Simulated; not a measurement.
# GaO2H, r2SCAN: a self-consistent calculation at fixed positions

Program: an electronic-structure code (development build), plane waves with its own PAW datasets. The system is an isolated atom, molecule or cluster in a periodic box.

## Input

Lengths are in Å, energies in eV and positions fractional. Keys for the starting density, mixing and convergence are left out.

```yaml
crystal:
  lattice:
    - [15.61681, 0.0, 0.0]
    - [0.0, 12.434789, 0.0]
    - [0.0, 0.0, 12.470497]
  atoms:
    - { symbol: Ga, position: [0.524775477, 0.496093225, 0.484710921] }
    - { symbol: O, position: [0.626641472, 0.531100257, 0.467557091] }
    - { symbol: O, position: [0.409795279, 0.468899743, 0.496058354] }
    - { symbol: H, position: [0.373358528, 0.526660319, 0.532442909] }
kpoints:
  mp_grid: { grid: [1, 1, 1], shift: [0.0, 0.0, 0.0] }
magnetization:
  spin_polarized: false
scf:
  occupations: { method: fermi_dirac, width: 0.0104 }
  lower_state_search: "off"
hamiltonian:
  pseudopotentials: { kind: paw }
  xc: r2scan
basis:
  ecutwfc: 500
```

## Result

- Free energy: -4940.1273 eV per cell, -1235.0318 eV per atom (its zero depends on the PAW datasets)
- Energy extrapolated to zero smearing: -4940.1273 eV per cell
- Valence electrons: 26
- k-points at the start of the run: 1
- Spin: not polarised

Electrons near each atom are the smooth valence density's integral over a sphere (radii in Å: Ga 1.40, O 0.95, H 0.66). The spheres may overlap, only waves up to 11 Å⁻¹ are summed, and the values aren't ionic charges.

| Atom | Electrons |
|---|---|
| Ga 1 | 12.82 |
| O 2 | 5.58 |
| O 3 | 5.76 |
| H 4 | 0.91 |

Long-wave Fourier components of the smooth valence density, as its integral over the cell times exp(-iG·r), in electrons:

| h k l | d, Å | Re | Im |
|---|---|---|---|
| 1 0 0 | 15.617 | -22.3 | 2.58 |
| 0 0 1 | 12.470 | -25.2 | -2.46 |
| 0 1 0 | 12.435 | -25.2 | -0.16 |
| 1 0 1 | 9.745 | 22.8 | -0.38 |
| 1 0 -1 | 9.745 | 20.6 | -4.46 |
| 1 1 0 | 9.728 | 20.2 | -2.15 |
| 1 -1 0 | 9.728 | 23.1 | -2.84 |
| 0 1 1 | 8.805 | 24.6 | 2.57 |
| 0 1 -1 | 8.805 | 24.2 | -2.20 |
| 2 0 0 | 7.808 | 13.4 | -3.52 |
| 1 1 1 | 7.670 | -20.8 | 0.20 |
| 1 1 -1 | 7.670 | -18.5 | 3.77 |
| 1 -1 1 | 7.670 | -23.3 | 0.54 |
| 1 -1 -1 | 7.670 | -21.4 | 4.87 |

This state isn't known to be the ground state.
